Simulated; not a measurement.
# Be3SiMn3Ga2, RPBE: a self-consistent calculation at fixed positions

Program: an electronic-structure code (development build), plane waves with its own PAW datasets. The cell is a slab in vacuum. It was generated, and needn't be a real material.

## Input

Lengths are in Å, energies in eV and positions fractional. Keys for the starting density, mixing and convergence are left out.

```yaml
crystal:
  lattice:
    - [6.387208, 0.0, 0.0]
    - [3.146424, -5.420177, 0.0]
    - [0.0, 0.0, 14.646852]
  atoms:
    - { symbol: Be, position: [0.425074, 0.611167, 0.06776] }
    - { symbol: Be, position: [0.029518, 0.448858, 0.053986] }
    - { symbol: Be, position: [0.567896, 0.027619, 0.065815] }
    - { symbol: Si, position: [0.015034, 0.024563, 0.065232] }
    - { symbol: Mn, position: [0.821276, 0.212386, 0.170734] }
    - { symbol: Mn, position: [0.995552, 0.773423, 0.17536] }
    - { symbol: Mn, position: [0.275418, 0.040948, 0.198409] }
    - { symbol: Ga, position: [0.360984, 0.342892, 0.190858] }
    - { symbol: Ga, position: [0.69608, 0.699818, 0.179728] }
kpoints:
  mp_grid: { grid: [3, 4, 1], shift: [0.0, 0.0, 0.0] }
magnetization:
  spin_polarized: false
scf:
  occupations: { method: fermi_dirac }
  lower_state_search: "off"
hamiltonian:
  pseudopotentials: { kind: paw }
  xc: rpbe
basis:
  ecutwfc: 420
```

## Result

- Free energy: -20194.9703 eV per cell, -2243.8856 eV per atom (its zero depends on the PAW datasets)
- Energy extrapolated to zero smearing: -20194.7128 eV per cell
- Valence electrons: 81
- k-points at the start of the run: 7
- Spin: not polarised

Electrons near each atom are the smooth valence density's integral over a sphere (radii in Å: Be 1.31, Si 1.40, Mn 1.40, Ga 1.40). The spheres may overlap, only waves up to 11 Å⁻¹ are summed, and the values aren't ionic charges.

| Atom | Electrons |
|---|---|
| Be 1 | 1.28 |
| Be 2 | 1.24 |
| Be 3 | 1.36 |
| Si 4 | 3.79 |
| Mn 5 | 14.75 |
| Mn 6 | 14.67 |
| Mn 7 | 14.40 |
| Ga 8 | 12.16 |
| Ga 9 | 12.24 |

Long-wave Fourier components of the smooth valence density, as its integral over the cell times exp(-iG·r), in electrons:

| h k l | d, Å | Re | Im |
|---|---|---|---|
| 0 0 1 | 14.647 | 37.1 | -67.1 |
| 0 0 2 | 7.323 | -38.0 | -54.7 |
| 1 0 0 | 5.524 | 7.51 | 0.70 |
| 1 1 0 | 5.482 | -1.55 | 1.88 |
| 0 1 0 | 5.420 | 9.81 | -2.03 |
| 1 0 1 | 5.169 | 5.12 | -2.52 |
| 1 0 -1 | 5.169 | 5.43 | 7.64 |
| 1 1 1 | 5.134 | 3.16 | 4.20 |
| 1 1 -1 | 5.134 | -0.08 | -1.51 |
| 0 1 1 | 5.083 | 2.30 | -8.46 |
| 0 1 -1 | 5.083 | 6.07 | 7.79 |
| 0 0 3 | 4.882 | -55.1 | 12.0 |
| 1 0 2 | 4.410 | 3.94 | -4.06 |
| 1 0 -2 | 4.410 | -4.47 | 9.62 |

This state isn't known to be the ground state.
